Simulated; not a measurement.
# Li2As2S4, LDA: a self-consistent calculation at fixed positions

Program: an electronic-structure code (development build), plane waves with its own PAW datasets. The cell is a known structure type with other elements put in, then strained and with its atoms displaced. It was generated, and needn't be a real material.

## Input

Lengths are in Å, energies in eV and positions fractional. Keys for the starting density, mixing and convergence are left out.

```yaml
crystal:
  lattice:
    - [5.16634, 0.06274, -0.125951]
    - [-0.074355, 5.326525, -0.047655]
    - [-0.204797, -0.306777, 5.428844]
  atoms:
    - { symbol: Li, position: [0.274715, 0.748086, 0.127783] }
    - { symbol: Li, position: [0.686828, 0.288127, 0.979966] }
    - { symbol: As, position: [0.189531, 0.266903, 0.477104] }
    - { symbol: As, position: [0.816915, 0.810571, 0.546616] }
    - { symbol: S, position: [0.27524, 0.7016, 0.521308] }
    - { symbol: S, position: [0.763945, 0.275559, 0.5429] }
    - { symbol: S, position: [0.285066, 0.251757, 0.989467] }
    - { symbol: S, position: [0.749122, 0.746482, 0.973453] }
kpoints:
  mp_grid: { grid: [4, 4, 4], shift: [0.0, 0.0, 0.0] }
magnetization:
  spin_polarized: true
scf:
  occupations: { method: fermi_dirac }
hamiltonian:
  pseudopotentials: { kind: paw }
  xc: lda
basis:
  ecutwfc: 420
```

## Result

- Free energy: -13431.8726 eV per cell, -1678.9841 eV per atom (its zero depends on the PAW datasets)
- Energy extrapolated to zero smearing: -13431.8452 eV per cell
- Valence electrons: 60
- k-points at the start of the run: 36
- Spin: collinear, with every site's spin moment under 0.01 μB

Electrons near each atom are the smooth valence density's integral over a sphere (radii in Å: Li 1.40, As 1.40, S 1.32). The spheres may overlap, only waves up to 11 Å⁻¹ are summed, and the values aren't ionic charges.

| Atom | Electrons |
|---|---|
| Li 1 | 2.86 |
| Li 2 | 3.08 |
| As 3 | 13.91 |
| As 4 | 13.81 |
| S 5 | 5.31 |
| S 6 | 5.31 |
| S 7 | 5.20 |
| S 8 | 5.19 |

Long-wave Fourier components of the smooth valence density, as the integral over the cell of the density times exp(-iG·r), in electrons:

| h k l | d, Å | Re | Im |
|---|---|---|---|
| 0 0 1 | 5.419 | -20.5 | 3.39 |
| 0 1 0 | 5.316 | 0.52 | -0.95 |
| 1 0 0 | 5.158 | 7.22 | -0.27 |
| 0 1 -1 | 3.925 | 0.91 | -0.57 |
| 1 0 -1 | 3.859 | -3.14 | 0.25 |
| 1 -1 0 | 3.712 | 17.8 | 4.36 |
| 1 1 0 | 3.691 | -14.6 | 5.43 |
| 0 1 1 | 3.677 | -4.57 | 1.42 |
| 1 0 1 | 3.624 | -16.8 | 1.86 |
| 1 1 -1 | 3.187 | 11.3 | -1.99 |
| 1 -1 1 | 3.063 | -9.84 | -4.44 |
| 1 -1 -1 | 3.062 | -12.0 | -9.17 |
| 1 1 1 | 2.930 | 6.81 | -4.54 |
| 0 0 2 | 2.710 | 26.3 | -4.25 |

This state isn't known to be the ground state.
